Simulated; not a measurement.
# CN2H4, a composed functional: a self-consistent calculation at fixed positions

Program: an electronic-structure code (development build), plane waves with its own PAW datasets. The system is an isolated atom, molecule or cluster in a periodic box.

## Input

Lengths are in Å, energies in eV and positions fractional. Keys for the starting density, mixing and convergence are left out.

```yaml
crystal:
  lattice:
    - [13.956334, 0.0, 0.0]
    - [0.0, 14.263417, 0.0]
    - [0.0, 0.0, 13.556611]
  atoms:
    - { symbol: C, position: [0.463067754, 0.572526099, 0.452052683] }
    - { symbol: "N", position: [0.455172071, 0.488378854, 0.505545955] }
    - { symbol: "N", position: [0.538881249, 0.465053369, 0.55998251] }
    - { symbol: H, position: [0.534423018, 0.604129518, 0.455543303] }
    - { symbol: H, position: [0.404580855, 0.593363501, 0.416510117] }
    - { symbol: H, position: [0.516233747, 0.395870482, 0.583489883] }
    - { symbol: H, position: [0.595419145, 0.458592746, 0.504945708] }
kpoints:
  mp_grid: { grid: [1, 1, 1], shift: [0.0, 0.0, 0.0] }
magnetization:
  spin_polarized: false
scf:
  occupations: { method: fermi_dirac }
  lower_state_search: "off"
hamiltonian:
  pseudopotentials: { kind: paw }
  xc: { exchange: { slater: 0.33, rpbe: 0.67 }, correlation: lyp }
basis:
  ecutwfc: 420
```

## Result

- Free energy: -1068.2738 eV per cell, -152.6105 eV per atom (its zero depends on the PAW datasets)
- Energy extrapolated to zero smearing: -1068.2738 eV per cell
- Valence electrons: 18
- k-points at the start of the run: 1
- Spin: not polarised

Electrons near each atom are the smooth valence density's integral over a sphere (radii in Å: C 1.06, N 1.02, H 0.66). The spheres may overlap, only waves up to 11 Å⁻¹ are summed, and the values aren't ionic charges.

| Atom | Electrons |
|---|---|
| C 1 | 4.52 |
| N 2 | 5.17 |
| N 3 | 5.33 |
| H 4 | 0.86 |
| H 5 | 0.99 |
| H 6 | 0.85 |
| H 7 | 0.84 |

Long-wave Fourier components of the smooth valence density, as its integral over the cell times exp(-iG·r), in electrons:

| h k l | d, Å | Re | Im |
|---|---|---|---|
| 0 1 0 | 14.263 | -16.5 | 0.59 |
| 1 0 0 | 13.956 | -16.8 | -0.88 |
| 0 0 1 | 13.557 | -16.7 | 0.66 |
| 1 1 0 | 9.975 | 16.3 | 0.24 |
| 1 -1 0 | 9.975 | 14.6 | 1.30 |
| 0 1 1 | 9.826 | 16.9 | -1.32 |
| 0 1 -1 | 9.826 | 13.9 | 0.22 |
| 1 0 1 | 9.724 | 14.7 | 0.18 |
| 1 0 -1 | 9.724 | 16.5 | 1.54 |
| 1 1 1 | 8.035 | -15.7 | 0.41 |
| 1 1 -1 | 8.035 | -14.5 | -0.96 |
| 1 -1 1 | 8.035 | -11.3 | -0.41 |
| 1 -1 -1 | 8.035 | -15.9 | -2.11 |
| 0 2 0 | 7.132 | 12.7 | -0.62 |

This state isn't known to be the ground state.
